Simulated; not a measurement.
# LuFe2O4Pd, PBE +U: a self-consistent calculation at fixed positions

Program: an electronic-structure code (development build), plane waves with its own PAW datasets. The cell is a crystal's, with a point defect. It was generated, and needn't be a real material.

## Input

Lengths are in Å, energies in eV and positions fractional. Keys for the starting density, mixing and convergence are left out.

```yaml
crystal:
  lattice:
    - [3.576021, -0.017895, -0.034746]
    - [-1.803508, 3.253903, 0.093598]
    - [-0.074768, -1.947729, 8.779776]
  atoms:
    - { symbol: Lu, position: [0.074914, 0.023608, 0.001427], spin: 0.0 }
    - { symbol: Fe, position: [0.183031, 0.421188, 0.662242], spin: 4.0 }
    - { symbol: Fe, position: [0.827999, 0.589465, 0.339618], spin: 4.0 }
    - { symbol: O, position: [0.116678, 0.251113, 0.376093], spin: 0.0 }
    - { symbol: O, position: [0.904723, 0.765588, 0.634818], spin: 0.0 }
    - { symbol: O, position: [0.251993, 0.554942, 0.86983], spin: 0.0 }
    - { symbol: O, position: [0.671531, 0.367511, 0.119429], spin: 0.0 }
    - { symbol: Pd, position: [0.4873, 0.920404, 0.43724], spin: 1.0 }
kpoints:
  mp_grid: { grid: [6, 6, 2], shift: [0.0, 0.0, 0.0] }
magnetization:
  spin_polarized: true
scf:
  occupations: { method: fermi_dirac, width: 0.0704 }
  lower_state_search: "off"
hamiltonian:
  pseudopotentials: { kind: paw }
  xc: pbe
  hubbard:
    projectors: all-electron-ortho-atomic
    sites:
      - { species: Fe, l: d, u: 4.35, j: 0.76 }
      - { species: Pd, l: d, u: 2.43, j: 0.81 }
total_charge: 2
basis:
  ecutwfc: 420
```

## Result

- Free energy: -32955.9498 eV per cell, -4119.4937 eV per atom (its zero depends on the PAW datasets)
- Energy extrapolated to zero smearing: -32955.9261 eV per cell
- Valence electrons: 97
- k-points at the start of the run: 40
- Spin: collinear
- Total spin moment of the cell: about 9.0 μB

Electrons near each atom are the smooth valence density's integral over a sphere (radii in Å: Lu 1.40, Fe 1.40, O 0.95, Pd 1.40). The spheres may overlap, only waves up to 11 Å⁻¹ are summed, and the values aren't ionic charges. The spin moments are the program's own, from other spheres that don't overlap.

| Atom | Electrons | Spin moment, μB |
|---|---|---|
| Lu 1 | 22.75 | 0.01 |
| Fe 2 | 15.26 | 3.66 |
| Fe 3 | 15.90 | 3.59 |
| O 4 | 5.59 | 0.08 |
| O 5 | 5.49 | 0.13 |
| O 6 | 5.60 | 0.17 |
| O 7 | 5.62 | 0.12 |
| Pd 8 | 17.64 | 0.15 |

Long-wave Fourier components of the smooth valence density, as its integral over the cell times exp(-iG·r), in electrons:

| h k l | d, Å | Re | Im |
|---|---|---|---|
| 0 0 1 | 8.822 | -7.77 | -6.09 |
| 0 0 2 | 4.411 | 18.4 | 10.1 |
| 0 1 -1 | 3.200 | 10.7 | -4.46 |
| 0 1 0 | 3.184 | 1.21 | 2.12 |
| 1 -1 0 | 3.136 | 10.2 | -0.87 |
| 1 0 0 | 3.100 | 18.5 | -10.1 |
| 1 0 -1 | 3.031 | -4.13 | -12.3 |
| 1 -1 1 | 3.031 | 0.98 | -5.98 |
| 0 0 3 | 2.941 | 34.9 | -12.8 |
| 1 -1 -1 | 2.884 | 36.5 | -13.6 |
| 0 1 -2 | 2.858 | 41.6 | -4.98 |
| 1 0 1 | 2.828 | 31.8 | -0.99 |
| 0 1 1 | 2.825 | 14.0 | -13.9 |
| 1 0 -2 | 2.680 | 5.94 | -1.81 |

This state isn't known to be the ground state.
